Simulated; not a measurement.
# Mo2Cl6, PBE: a self-consistent calculation at fixed positions

Program: an electronic-structure code (development build), plane waves with its own PAW datasets. The cell matches entry 5910110 of the Crystallography Open Database, at 1.041 times its volume per atom.

## Input

Lengths are in Å, energies in eV and positions fractional. Keys for the starting density, mixing and convergence are left out.

```yaml
crystal:
  lattice:
    - [3.087398, 4.938722, 0.0]
    - [3.087398, -4.938722, 0.0]
    - [4.187205, 0.0, -6.069707]
  atoms:
    - { symbol: Mo, position: [0.1417, 0.8583, 0.0], spin: 2, spin_axis: [-0.49379, 0.55427, 0.67004] }
    - { symbol: Mo, position: [0.8583, 0.1417, 0.0], spin: 2, spin_axis: [-0.61662, -0.68899, 0.38088] }
    - { symbol: Cl, position: [0.672, 0.332, 0.777] }
    - { symbol: Cl, position: [0.668, 0.328, 0.223] }
    - { symbol: Cl, position: [0.328, 0.668, 0.223] }
    - { symbol: Cl, position: [0.332, 0.672, 0.777] }
    - { symbol: Cl, position: [0.008, 0.008, 0.726] }
    - { symbol: Cl, position: [0.992, 0.992, 0.274] }
kpoints:
  mp_grid: { grid: [4, 4, 3], shift: [0.5, 0.5, 0.0] }
magnetization:
  noncollinear: true
  spin_orbit: false
scf:
  occupations: { method: cold, width: 0.2671 }
hamiltonian:
  pseudopotentials: { kind: paw }
  xc: pbe
basis:
  ecutwfc: 420
```

## Result

- Free energy: -16395.8136 eV per cell, -2049.4767 eV per atom (its zero depends on the PAW datasets)
- Energy extrapolated to zero smearing: -16395.8136 eV per cell
- Valence electrons: 70
- k-points at the start of the run: 16
- Spin: spinor wavefunctions
- Total spin moment of the cell: about (0.0, 0.0, 0.0) μB

Electrons near each atom are the smooth valence density's integral over a sphere (radii in Å: Mo 1.40, Cl 1.28). The spheres may overlap, only waves up to 11 Å⁻¹ are summed, and the values aren't ionic charges. The spin moments are the program's own, under a smooth weight round each atom that overlaps its neighbours', so an atom can show some of a neighbour's spin and they needn't add up to the total.

| Atom | Electrons | Spin moment (x, y, z), μB |
|---|---|---|
| Mo 1 | 12.47 | 0.13, 1.27, 0.30 |
| Mo 2 | 12.47 | -0.13, -1.27, -0.30 |
| Cl 3 | 6.22 | 0.00, 0.01, 0.00 |
| Cl 4 | 6.22 | 0.00, 0.01, 0.00 |
| Cl 5 | 6.22 | 0.00, -0.01, 0.00 |
| Cl 6 | 6.22 | 0.00, -0.01, 0.00 |
| Cl 7 | 6.25 | 0.00, 0.00, 0.00 |
| Cl 8 | 6.25 | 0.00, 0.00, 0.00 |

Long-wave Fourier components of the smooth valence density, as its integral over the cell times exp(-iG·r), in electrons:

| h k l | d, Å | Re | Im |
|---|---|---|---|
| 0 0 1 | 6.070 | 25.7 | 0.00 |
| 0 1 1 | 5.045 | 10.8 | 0.00 |
| 1 0 1 | 5.045 | 10.8 | 0.00 |
| 1 -1 0 | 4.939 | -5.24 | 0.00 |
| 0 1 0 | 4.519 | 13.3 | 0.00 |
| 1 0 0 | 4.519 | 13.3 | 0.00 |
| 1 -1 1 | 3.831 | -6.71 | 0.00 |
| 1 -1 -1 | 3.831 | -6.71 | 0.00 |
| 1 0 2 | 3.452 | 10.3 | 0.00 |
| 0 1 2 | 3.452 | 10.3 | 0.00 |
| 1 1 1 | 3.038 | 18.0 | 0.00 |
| 0 0 2 | 3.035 | -4.50 | 0.00 |
| 0 1 -1 | 2.976 | 7.19 | 0.00 |
| 1 0 -1 | 2.976 | 7.19 | 0.00 |

This state isn't known to be the ground state.
